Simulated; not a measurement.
# Rb2B2H8, r2SCAN: a self-consistent calculation at fixed positions

Program: an electronic-structure code (development build), plane waves with its own PAW datasets. The cell is disordered. It was generated, and needn't be a real material.

## Input

Lengths are in Å, energies in eV and positions fractional. Keys for the starting density, mixing and convergence are left out.

```yaml
crystal:
  lattice:
    - [5.219739, -0.370709, 0.292365]
    - [-0.372315, 5.274775, 0.937791]
    - [0.242518, -0.066282, 5.316503]
  atoms:
    - { symbol: Rb, position: [0.512223, 0.223764, 0.82483] }
    - { symbol: Rb, position: [0.913293, 0.776336, 0.20821] }
    - { symbol: B, position: [0.059584, 0.393825, 0.605066] }
    - { symbol: B, position: [0.148505, 0.291991, 0.260816] }
    - { symbol: H, position: [0.496143, 0.741288, 0.983242] }
    - { symbol: H, position: [0.563399, 0.011269, 0.422993] }
    - { symbol: H, position: [0.188906, 0.54522, 0.838205] }
    - { symbol: H, position: [0.943194, 0.476081, 0.877655] }
    - { symbol: H, position: [0.317913, 0.907324, 0.484311] }
    - { symbol: H, position: [0.530704, 0.261216, 0.33122] }
    - { symbol: H, position: [0.783869, 0.28395, 0.270017] }
    - { symbol: H, position: [0.947949, 0.262694, 0.037307] }
kpoints:
  mp_grid: { grid: [4, 4, 4], shift: [0.5, 0.5, 0.0] }
magnetization:
  spin_polarized: false
scf:
  occupations: { method: fermi_dirac }
  lower_state_search: "off"
hamiltonian:
  pseudopotentials: { kind: paw }
  xc: r2scan
basis:
  ecutwfc: 500
```

## Result

- Free energy: -6983.9247 eV per cell, -581.9937 eV per atom (its zero depends on the PAW datasets)
- Energy extrapolated to zero smearing: -6983.8766 eV per cell
- Valence electrons: 32
- k-points at the start of the run: 32
- Spin: not polarised

Electrons near each atom are the smooth valence density's integral over a sphere (radii in Å: Rb 1.40, B 1.15, H 0.66). The spheres may overlap, only waves up to 11 Å⁻¹ are summed, and the values aren't ionic charges.

| Atom | Electrons |
|---|---|
| Rb 1 | 7.55 |
| Rb 2 | 7.53 |
| B 3 | 2.30 |
| B 4 | 2.26 |
| H 5 | 0.57 |
| H 6 | 0.54 |
| H 7 | 0.56 |
| H 8 | 0.59 |
| H 9 | 0.52 |
| H 10 | 0.55 |
| H 11 | 0.55 |
| H 12 | 0.59 |

Long-wave Fourier components of the smooth valence density, as its integral over the cell times exp(-iG·r), in electrons:

| h k l | d, Å | Re | Im |
|---|---|---|---|
| 0 1 0 | 5.244 | -0.63 | -4.62 |
| 0 0 1 | 5.213 | 3.48 | -2.21 |
| 1 0 0 | 5.157 | 1.41 | 1.50 |
| 0 1 1 | 4.069 | 7.01 | -1.59 |
| 1 -1 0 | 3.982 | -1.24 | -5.45 |
| 1 0 1 | 3.920 | 1.69 | -6.24 |
| 1 0 -1 | 3.456 | -3.24 | 8.92 |
| 1 1 0 | 3.432 | -5.23 | 7.08 |
| 0 1 -1 | 3.412 | -6.91 | 1.83 |
| 1 -1 -1 | 3.221 | 1.18 | 2.98 |
| 1 1 1 | 3.168 | 0.33 | 3.07 |
| 1 -1 1 | 3.111 | 1.24 | -6.38 |
| 1 1 -1 | 2.638 | 0.62 | 1.17 |
| 0 2 0 | 2.622 | -7.65 | 2.08 |

This state isn't known to be the ground state.
